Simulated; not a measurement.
# Cd2Sb2Ca, PBE: a self-consistent calculation at fixed positions

Program: an electronic-structure code (development build), plane waves with its own PAW datasets. The cell is strained, with displaced atoms. It was generated, and needn't be a real material.

## Input

Lengths are in Å, energies in eV and positions fractional. Keys for the starting density, mixing and convergence are left out.

```yaml
crystal:
  lattice:
    - [2.35341, 4.154553, -0.030424]
    - [-2.349421, 4.15225, 0.016728]
    - [-0.077052, -0.012922, 7.807187]
  atoms:
    - { symbol: Cd, position: [0.326358, 0.346989, 0.632649] }
    - { symbol: Cd, position: [0.700553, 0.602088, 0.387959] }
    - { symbol: Sb, position: [0.338627, 0.33006, 0.233066] }
    - { symbol: Sb, position: [0.677977, 0.663749, 0.757005] }
    - { symbol: Ca, position: [0.025954, 0.993764, 0.9746] }
kpoints:
  mp_grid: { grid: [5, 5, 3], shift: [0.5, 0.0, 0.5] }
magnetization:
  spin_polarized: false
scf:
  occupations: { method: fermi_dirac, width: 0.0395 }
  lower_state_search: "off"
hamiltonian:
  pseudopotentials: { kind: paw }
  xc: pbe
basis:
  ecutwfc: 420
```

## Result

- Free energy: -31296.8855 eV per cell, -6259.3771 eV per atom (its zero depends on the PAW datasets)
- Energy extrapolated to zero smearing: -31296.8854 eV per cell
- Valence electrons: 80
- k-points at the start of the run: 38
- Spin: not polarised

Electrons near each atom are the smooth valence density's integral over a sphere (radii in Å: Cd 1.40, Sb 1.40, Ca 1.40). The spheres may overlap, only waves up to 11 Å⁻¹ are summed, and the values aren't ionic charges.

| Atom | Electrons |
|---|---|
| Cd 1 | 18.68 |
| Cd 2 | 18.67 |
| Sb 3 | 13.12 |
| Sb 4 | 13.21 |
| Ca 5 | 8.35 |

Long-wave Fourier components of the smooth valence density, as its integral over the cell times exp(-iG·r), in electrons:

| h k l | d, Å | Re | Im |
|---|---|---|---|
| 0 0 1 | 7.806 | -16.0 | 3.13 |
| 1 1 0 | 4.153 | -17.2 | -1.44 |
| 1 0 0 | 4.094 | -16.1 | 0.47 |
| 0 1 0 | 4.090 | -25.9 | -3.42 |
| 0 0 2 | 3.903 | -13.9 | 0.68 |
| 1 1 -1 | 3.672 | 15.3 | 3.27 |
| 1 1 1 | 3.662 | 12.5 | 0.08 |
| 1 0 -1 | 3.654 | 12.3 | -3.25 |
| 0 1 1 | 3.647 | 17.7 | 3.18 |
| 0 1 -1 | 3.600 | 23.1 | -0.93 |
| 1 0 1 | 3.597 | 14.9 | -3.73 |
| 1 0 -2 | 2.852 | 38.6 | -2.63 |
| 1 1 -2 | 2.849 | -12.4 | -7.84 |
| 0 1 2 | 2.846 | -8.04 | 1.79 |

This state isn't known to be the ground state.
